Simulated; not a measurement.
# IrMn3N, r2SCAN: a self-consistent calculation at fixed positions

Program: an electronic-structure code (development build), plane waves with its own PAW datasets. The cell is strained, with displaced atoms. It was generated, and needn't be a real material.

## Input

Lengths are in Å, energies in eV and positions fractional. Keys for the starting density, mixing and convergence are left out.

```yaml
crystal:
  lattice:
    - [3.838304, 0.004096, -0.002147]
    - [0.004096, 3.986937, -0.063108]
    - [-0.002147, -0.063108, 3.985371]
  atoms:
    - { symbol: Ir, position: [0.999981, 0.018039, 0.002122] }
    - { symbol: Mn, position: [0.007987, 0.497997, 0.483752] }
    - { symbol: Mn, position: [0.528838, 0.988176, 0.500213] }
    - { symbol: Mn, position: [0.502868, 0.520078, 0.988968] }
    - { symbol: "N", position: [0.465861, 0.514283, 0.489639] }
kpoints:
  mp_grid: { grid: [5, 5, 5], shift: [0.5, 0.0, 0.0] }
magnetization:
  spin_polarized: false
scf:
  occupations: { method: methfessel_paxton, width: 0.0148 }
  lower_state_search: "off"
hamiltonian:
  pseudopotentials: { kind: paw }
  xc: r2scan
basis:
  ecutwfc: 500
```

## Result

- Free energy: -24043.5764 eV per cell, -4808.7153 eV per atom (its zero depends on the PAW datasets)
- Energy extrapolated to zero smearing: -24043.5764 eV per cell
- Valence electrons: 67
- k-points at the start of the run: 63
- Spin: not polarised

Electrons near each atom are the smooth valence density's integral over a sphere (radii in Å: Ir 1.40, Mn 1.40, N 1.02). The spheres may overlap, only waves up to 11 Å⁻¹ are summed, and the values aren't ionic charges.

| Atom | Electrons |
|---|---|
| Ir 1 | 15.86 |
| Mn 2 | 15.18 |
| Mn 3 | 14.87 |
| Mn 4 | 14.83 |
| N 5 | 5.19 |

Long-wave Fourier components of the smooth valence density, as its integral over the cell times exp(-iG·r), in electrons:

| h k l | d, Å | Re | Im |
|---|---|---|---|
| 0 1 0 | 3.985 | -3.47 | 1.21 |
| 0 0 1 | 3.984 | -3.42 | -0.80 |
| 1 0 0 | 3.838 | -3.21 | 0.93 |
| 0 1 -1 | 2.863 | 2.65 | -1.16 |
| 0 1 1 | 2.774 | 2.26 | -0.28 |
| 1 1 0 | 2.768 | 2.21 | -0.62 |
| 1 0 -1 | 2.766 | 2.29 | 1.22 |
| 1 0 1 | 2.763 | 2.06 | -2.05 |
| 1 -1 0 | 2.762 | 2.41 | 6.21 |
| 1 1 -1 | 2.297 | 29.7 | -4.76 |
| 1 -1 1 | 2.293 | 29.7 | -0.59 |
| 1 1 1 | 2.249 | 29.3 | -2.34 |
| 1 -1 -1 | 2.248 | 29.0 | -2.91 |
| 0 2 0 | 1.993 | 29.5 | -2.17 |

This state isn't known to be the ground state.
